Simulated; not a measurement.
# Br8Cd4, r2SCAN: a self-consistent calculation at fixed positions

Program: an electronic-structure code (development build), plane waves with its own PAW datasets. The cell is a slab in vacuum. It was generated, and needn't be a real material.

## Input

Lengths are in Å, energies in eV and positions fractional. Keys for the starting density, mixing and convergence are left out.

```yaml
crystal:
  lattice:
    - [13.18219, 0.0, 0.0]
    - [0.070705, -3.827259, 0.0]
    - [0.0, 0.0, 22.57707723]
  atoms:
    - { symbol: Br, position: [0.005078, 0.581229, 0.42311497] }
    - { symbol: Br, position: [0.98944, 0.030586, 0.57884215] }
    - { symbol: Br, position: [0.498192, 0.051776, 0.47895569] }
    - { symbol: Br, position: [0.507587, 0.559319, 0.61777128] }
    - { symbol: Cd, position: [0.387586, 0.631607, 0.41579049] }
    - { symbol: Cd, position: [0.386892, 0.099662, 0.5663349] }
    - { symbol: Cd, position: [0.865454, 0.07072, 0.46969124] }
    - { symbol: Cd, position: [0.883322, 0.510431, 0.62351194] }
    - { symbol: Br, position: [0.24665, 0.022591, 0.37648806] }
    - { symbol: Br, position: [0.258396, 0.573398, 0.52340494] }
    - { symbol: Br, position: [0.756268, 0.112272, 0.3825775] }
    - { symbol: Br, position: [0.748999, 0.566999, 0.51809802] }
kpoints:
  mp_grid: { grid: [2, 5, 1], shift: [0.5, 0.5, 0.0] }
magnetization:
  spin_polarized: false
scf:
  occupations: { method: fermi_dirac }
  lower_state_search: "off"
hamiltonian:
  pseudopotentials: { kind: paw }
  xc: r2scan
efield:
  axis: 3
  dipole_correction: true
basis:
  ecutwfc: 500
```

## Result

- Free energy: -55422.8198 eV per cell, -4618.5683 eV per atom (its zero depends on the PAW datasets)
- Energy extrapolated to zero smearing: -55422.7414 eV per cell
- Valence electrons: 136
- k-points at the start of the run: 5
- Spin: not polarised

Electrons near each atom are the smooth valence density's integral over a sphere (radii in Å: Br 1.40, Cd 1.40). The spheres may overlap, only waves up to 11 Å⁻¹ are summed, and the values aren't ionic charges.

| Atom | Electrons |
|---|---|
| Br 1 | 6.00 |
| Br 2 | 6.12 |
| Br 3 | 6.18 |
| Br 4 | 6.09 |
| Cd 5 | 18.55 |
| Cd 6 | 18.68 |
| Cd 7 | 18.69 |
| Cd 8 | 18.58 |
| Br 9 | 6.05 |
| Br 10 | 6.10 |
| Br 11 | 6.05 |
| Br 12 | 6.09 |

Long-wave Fourier components of the smooth valence density, as its integral over the cell times exp(-iG·r), in electrons:

| h k l | d, Å | Re | Im |
|---|---|---|---|
| 0 0 1 | 22.577 | -117 | 4.17 |
| 1 0 0 | 13.180 | -2.21 | 2.73 |
| 1 0 1 | 11.382 | -4.86 | 3.31 |
| 1 0 -1 | 11.382 | 11.0 | -6.59 |
| 0 0 2 | 11.289 | 68.5 | -4.67 |
| 1 0 2 | 8.574 | 4.65 | -6.12 |
| 1 0 -2 | 8.574 | -13.9 | 5.61 |
| 0 0 3 | 7.526 | -15.0 | 0.37 |
| 2 0 0 | 6.590 | 5.10 | 72.0 |
| 1 0 3 | 6.535 | 2.49 | 1.05 |
| 1 0 -3 | 6.535 | 6.22 | -1.10 |
| 2 0 1 | 6.326 | -11.7 | -51.1 |
| 2 0 -1 | 6.326 | 3.05 | -73.4 |
| 2 0 2 | 5.691 | 10.7 | 22.8 |

This state isn't known to be the ground state.
